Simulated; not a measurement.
# S4C4Pb2N4, r2SCAN: a self-consistent calculation at fixed positions

Program: an electronic-structure code (development build), plane waves with its own PAW datasets. The cell is strained, with displaced atoms. It was generated, and needn't be a real material.

## Input

Lengths are in Å, energies in eV and positions fractional. Keys for the starting density, mixing and convergence are left out.

```yaml
crystal:
  lattice:
    - [4.846268, 3.40253, 0.083374]
    - [4.777851, -3.301525, 0.105732]
    - [0.17857, 0.03174, -7.862337]
  atoms:
    - { symbol: S, position: [0.245543, 0.341023, 0.828641] }
    - { symbol: S, position: [0.647537, 0.769781, 0.66563] }
    - { symbol: S, position: [0.772313, 0.645821, 0.177397] }
    - { symbol: S, position: [0.340995, 0.232367, 0.327265] }
    - { symbol: C, position: [0.518803, 0.244102, 0.886691] }
    - { symbol: C, position: [0.747993, 0.491079, 0.60121] }
    - { symbol: C, position: [0.484016, 0.762761, 0.097189] }
    - { symbol: C, position: [0.253041, 0.513908, 0.398197] }
    - { symbol: Pb, position: [0.116405, 0.884065, 0.75955] }
    - { symbol: Pb, position: [0.883368, 0.107606, 0.24913] }
    - { symbol: "N", position: [0.725622, 0.165637, 0.946262] }
    - { symbol: "N", position: [0.842785, 0.275608, 0.561061] }
    - { symbol: "N", position: [0.271203, 0.834883, 0.052189] }
    - { symbol: "N", position: [0.173862, 0.711527, 0.458153] }
kpoints:
  mp_grid: { grid: [3, 4, 3], shift: [0.0, 0.0, 0.0] }
magnetization:
  spin_polarized: false
scf:
  occupations: { method: fermi_dirac }
  lower_state_search: "off"
hamiltonian:
  pseudopotentials: { kind: paw }
  xc: r2scan
basis:
  ecutwfc: 500
```

## Result

- Free energy: -30009.2243 eV per cell, -2143.5160 eV per atom (its zero depends on the PAW datasets)
- Energy extrapolated to zero smearing: -30009.2243 eV per cell
- Valence electrons: 88
- k-points at the start of the run: 19
- Spin: not polarised

Electrons near each atom are the smooth valence density's integral over a sphere (radii in Å: S 1.32, C 1.06, Pb 1.40, N 1.02). The spheres may overlap, only waves up to 11 Å⁻¹ are summed, and the values aren't ionic charges.

| Atom | Electrons |
|---|---|
| S 1 | 5.74 |
| S 2 | 5.72 |
| S 3 | 5.48 |
| S 4 | 5.67 |
| C 5 | 4.65 |
| C 6 | 4.72 |
| C 7 | 4.46 |
| C 8 | 4.84 |
| Pb 9 | 11.78 |
| Pb 10 | 11.76 |
| N 11 | 5.18 |
| N 12 | 5.22 |
| N 13 | 5.19 |
| N 14 | 5.33 |

Long-wave Fourier components of the smooth valence density, as the integral over the cell of the density times exp(-iG·r), in electrons:

| h k l | d, Å | Re | Im |
|---|---|---|---|
| 0 0 1 | 7.864 | 0.33 | 0.64 |
| 1 0 0 | 5.554 | 8.63 | -0.39 |
| 0 1 0 | 5.448 | 9.25 | 0.18 |
| 1 1 0 | 4.812 | 19.9 | 0.44 |
| 1 0 1 | 4.554 | -0.80 | -0.68 |
| 1 0 -1 | 4.520 | -12.5 | 0.26 |
| 0 1 -1 | 4.488 | 13.8 | 0.05 |
| 0 1 1 | 4.469 | 3.23 | -0.07 |
| 1 1 1 | 4.110 | 1.26 | 0.85 |
| 1 1 -1 | 4.099 | 0.68 | -0.53 |
| 0 0 2 | 3.932 | -10.8 | 0.44 |
| 1 -1 0 | 3.351 | -3.08 | 0.21 |
| 1 0 2 | 3.221 | 3.30 | -0.80 |
| 1 0 -2 | 3.197 | -21.9 | -0.50 |

This state isn't known to be the ground state.
